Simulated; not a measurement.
# Rh2Si2, a composed functional: a self-consistent calculation at fixed positions

Program: an electronic-structure code (development build), plane waves with its own PAW datasets. The cell is a crystal's, with a point defect. It was generated, and needn't be a real material.

## Input

Lengths are in Å, energies in eV and positions fractional. Keys for the starting density, mixing and convergence are left out.

```yaml
crystal:
  lattice:
    - [0.029021, 4.127788, 0.071161]
    - [3.933119, 0.029021, -0.100669]
    - [2.101932, 1.99297, -4.923839]
  atoms:
    - { symbol: Rh, position: [0.751145, 0.249335, 0.509808] }
    - { symbol: Rh, position: [0.253285, 0.747543, 0.49825] }
    - { symbol: Si, position: [0.367105, 0.372876, 0.253689] }
    - { symbol: Si, position: [0.627446, 0.626747, 0.752041] }
kpoints:
  mp_grid: { grid: [5, 5, 4], shift: [0.0, 0.0, 0.0] }
magnetization:
  spin_polarized: false
scf:
  occupations: { method: tetrahedron }
  lower_state_search: "off"
hamiltonian:
  pseudopotentials: { kind: paw }
  xc: { exchange: pbe, correlation: lyp }
basis:
  ecutwfc: 420
```

## Result

- Free energy: -14075.3122 eV per cell, -3518.8281 eV per atom (its zero depends on the PAW datasets)
- Valence electrons: 42
- k-points at the start of the run: 51
- Spin: not polarised

Electrons near each atom are the smooth valence density's integral over a sphere (radii in Å: Rh 1.40, Si 1.40). The spheres may overlap, only waves up to 11 Å⁻¹ are summed, and the values aren't ionic charges.

| Atom | Electrons |
|---|---|
| Rh 1 | 16.56 |
| Rh 2 | 16.56 |
| Si 3 | 3.81 |
| Si 4 | 3.83 |

Long-wave Fourier components of the smooth valence density, as its integral over the cell times exp(-iG·r), in electrons:

| h k l | d, Å | Re | Im |
|---|---|---|---|
| 0 0 1 | 4.902 | -28.3 | 0.72 |
| 1 0 0 | 3.851 | -2.65 | -0.04 |
| 1 0 1 | 3.756 | -3.25 | 0.03 |
| 0 1 1 | 3.712 | -1.35 | 0.02 |
| 0 1 0 | 3.585 | -2.28 | 0.00 |
| 1 1 1 | 2.868 | -18.7 | 0.61 |
| 1 -1 0 | 2.823 | -18.5 | 0.52 |
| 1 0 -1 | 2.607 | 1.89 | 0.05 |
| 0 1 2 | 2.577 | -0.51 | 0.02 |
| 1 0 2 | 2.519 | 2.11 | -0.10 |
| 1 -1 -1 | 2.513 | 18.0 | 0.02 |
| 1 1 2 | 2.489 | 17.8 | -0.98 |
| 1 1 0 | 2.462 | 17.6 | -0.08 |
| 0 1 -1 | 2.452 | 0.24 | 0.00 |

This state isn't known to be the ground state.
